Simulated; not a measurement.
# Au6Ge2Sr2, r2SCAN: a self-consistent calculation at fixed positions

Program: an electronic-structure code (development build), plane waves with its own PAW datasets. The cell is strained, with displaced atoms. It was generated, and needn't be a real material.

## Input

Lengths are in Å, energies in eV and positions fractional. Keys for the starting density, mixing and convergence are left out.

```yaml
crystal:
  lattice:
    - [6.116957, 0.025936, 0.005797]
    - [0.025936, 6.149337, 0.002815]
    - [0.005112, 0.002482, 5.396557]
  atoms:
    - { symbol: Au, position: [0.031249, 0.513903, 0.501476] }
    - { symbol: Au, position: [0.030474, 0.973535, 0.480204] }
    - { symbol: Au, position: [0.44766, 0.052108, 0.526488] }
    - { symbol: Au, position: [0.52597, 0.484846, 0.484681] }
    - { symbol: Au, position: [0.22695, 0.252115, 0.819713] }
    - { symbol: Au, position: [0.739182, 0.750222, 0.171594] }
    - { symbol: Ge, position: [0.256342, 0.229044, 0.241621] }
    - { symbol: Ge, position: [0.707214, 0.758763, 0.787311] }
    - { symbol: Sr, position: [0.290302, 0.765313, 0.041038] }
    - { symbol: Sr, position: [0.737397, 0.247302, 0.006301] }
kpoints:
  mp_grid: { grid: [3, 3, 4], shift: [0.5, 0.0, 0.5] }
magnetization:
  spin_polarized: false
scf:
  occupations: { method: gaussian, width: 0.1011 }
  lower_state_search: "off"
hamiltonian:
  pseudopotentials: { kind: paw }
  xc: r2scan
basis:
  ecutwfc: 500
```

## Result

- Free energy: -94698.3442 eV per cell, -9469.8344 eV per atom (its zero depends on the PAW datasets)
- Energy extrapolated to zero smearing: -94698.3327 eV per cell
- Valence electrons: 162
- k-points at the start of the run: 18
- Spin: not polarised

Electrons near each atom are the smooth valence density's integral over a sphere (radii in Å: Au 1.40, Ge 1.40, Sr 1.40). The spheres may overlap, only waves up to 11 Å⁻¹ are summed, and the values aren't ionic charges.

| Atom | Electrons |
|---|---|
| Au 1 | 17.92 |
| Au 2 | 18.02 |
| Au 3 | 18.32 |
| Au 4 | 18.03 |
| Au 5 | 18.28 |
| Au 6 | 18.30 |
| Ge 7 | 13.77 |
| Ge 8 | 13.60 |
| Sr 9 | 8.14 |
| Sr 10 | 8.05 |

Long-wave Fourier components of the smooth valence density, as the integral over the cell of the density times exp(-iG·r), in electrons:

| h k l | d, Å | Re | Im |
|---|---|---|---|
| 0 1 0 | 6.149 | 2.05 | -2.65 |
| 1 0 0 | 6.117 | -4.68 | -9.23 |
| 0 0 1 | 5.396 | -31.7 | -2.88 |
| 1 1 0 | 4.355 | -39.1 | -5.31 |
| 1 -1 0 | 4.318 | 40.5 | -10.8 |
| 0 1 1 | 4.058 | 8.01 | 5.34 |
| 0 1 -1 | 4.054 | -4.11 | 4.29 |
| 1 0 1 | 4.051 | 0.42 | 9.00 |
| 1 0 -1 | 4.043 | -6.20 | 12.6 |
| 1 1 1 | 3.392 | -3.72 | -11.8 |
| 1 1 -1 | 3.386 | -6.47 | 1.05 |
| 1 -1 1 | 3.373 | -2.68 | 13.1 |
| 1 -1 -1 | 3.371 | 8.15 | 20.0 |
| 0 2 0 | 3.075 | -8.04 | -3.57 |

This state isn't known to be the ground state.
